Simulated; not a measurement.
# Ba2Na2I6B2, r2SCAN: a self-consistent calculation at fixed positions

Program: an electronic-structure code (development build), plane waves with its own PAW datasets. The cell is a known structure type with other elements put in, then strained and with its atoms displaced. It was generated, and needn't be a real material.

## Input

Lengths are in Å, energies in eV and positions fractional. Keys for the starting density, mixing and convergence are left out.

```yaml
crystal:
  lattice:
    - [6.418107, 3.747382, -0.242133]
    - [6.277742, -3.505879, -0.012326]
    - [1.424813, 0.2765, -8.360088]
  atoms:
    - { symbol: Ba, position: [0.668438, 0.661599, 0.256609] }
    - { symbol: Ba, position: [0.334734, 0.334178, 0.744731] }
    - { symbol: Na, position: [0.997391, 0.999898, 0.997529] }
    - { symbol: Na, position: [0.002575, 0.996193, 0.492627] }
    - { symbol: I, position: [0.795794, 0.795134, 0.821895] }
    - { symbol: I, position: [0.200479, 0.199162, 0.171833] }
    - { symbol: I, position: [0.818176, 0.384539, 0.707563] }
    - { symbol: I, position: [0.603862, 0.186025, 0.292707] }
    - { symbol: I, position: [0.190066, 0.61563, 0.287277] }
    - { symbol: I, position: [0.388958, 0.819964, 0.709025] }
    - { symbol: B, position: [0.667591, 0.668888, 0.745597] }
    - { symbol: B, position: [0.338973, 0.332393, 0.254473] }
kpoints:
  mp_grid: { grid: [3, 3, 2], shift: [0.5, 0.5, 0.5] }
magnetization:
  spin_polarized: false
scf:
  occupations: { method: gaussian, width: 0.063 }
  lower_state_search: "off"
hamiltonian:
  pseudopotentials: { kind: paw }
  xc: r2scan
basis:
  ecutwfc: 500
```

## Result

- Free energy: -60380.1195 eV per cell, -5031.6766 eV per atom (its zero depends on the PAW datasets)
- Energy extrapolated to zero smearing: -60380.1088 eV per cell
- Valence electrons: 146
- k-points at the start of the run: 9
- Spin: not polarised

Electrons near each atom are the smooth valence density's integral over a sphere (radii in Å: Ba 1.40, Na 1.40, I 1.40, B 1.15). The spheres may overlap, only waves up to 11 Å⁻¹ are summed, and the values aren't ionic charges.

| Atom | Electrons |
|---|---|
| Ba 1 | 7.33 |
| Ba 2 | 7.33 |
| Na 3 | 8.23 |
| Na 4 | 8.24 |
| I 5 | 15.45 |
| I 6 | 15.32 |
| I 7 | 15.51 |
| I 8 | 15.55 |
| I 9 | 15.54 |
| I 10 | 15.45 |
| B 11 | 4.28 |
| B 12 | 4.29 |

Long-wave Fourier components of the smooth valence density, as its integral over the cell times exp(-iG·r), in electrons:

| h k l | d, Å | Re | Im |
|---|---|---|---|
| 0 0 1 | 8.318 | -2.42 | -0.06 |
| 1 0 0 | 6.335 | 3.47 | -0.58 |
| 1 1 0 | 6.235 | -0.94 | -0.70 |
| 0 1 0 | 6.189 | 4.87 | 0.05 |
| 1 1 1 | 5.505 | 16.5 | -1.79 |
| 1 0 1 | 5.442 | -17.7 | -0.05 |
| 0 1 1 | 5.064 | -17.0 | -0.02 |
| 0 1 -1 | 4.872 | 29.2 | -0.27 |
| 1 0 -1 | 4.715 | 30.8 | -0.95 |
| 1 1 -1 | 4.595 | -42.8 | 1.39 |
| 0 0 2 | 4.159 | -58.6 | -0.08 |
| 1 1 2 | 3.802 | -12.5 | 1.06 |
| 1 0 2 | 3.740 | 8.99 | -0.27 |
| 2 1 0 | 3.647 | 13.2 | -2.53 |

This state isn't known to be the ground state.
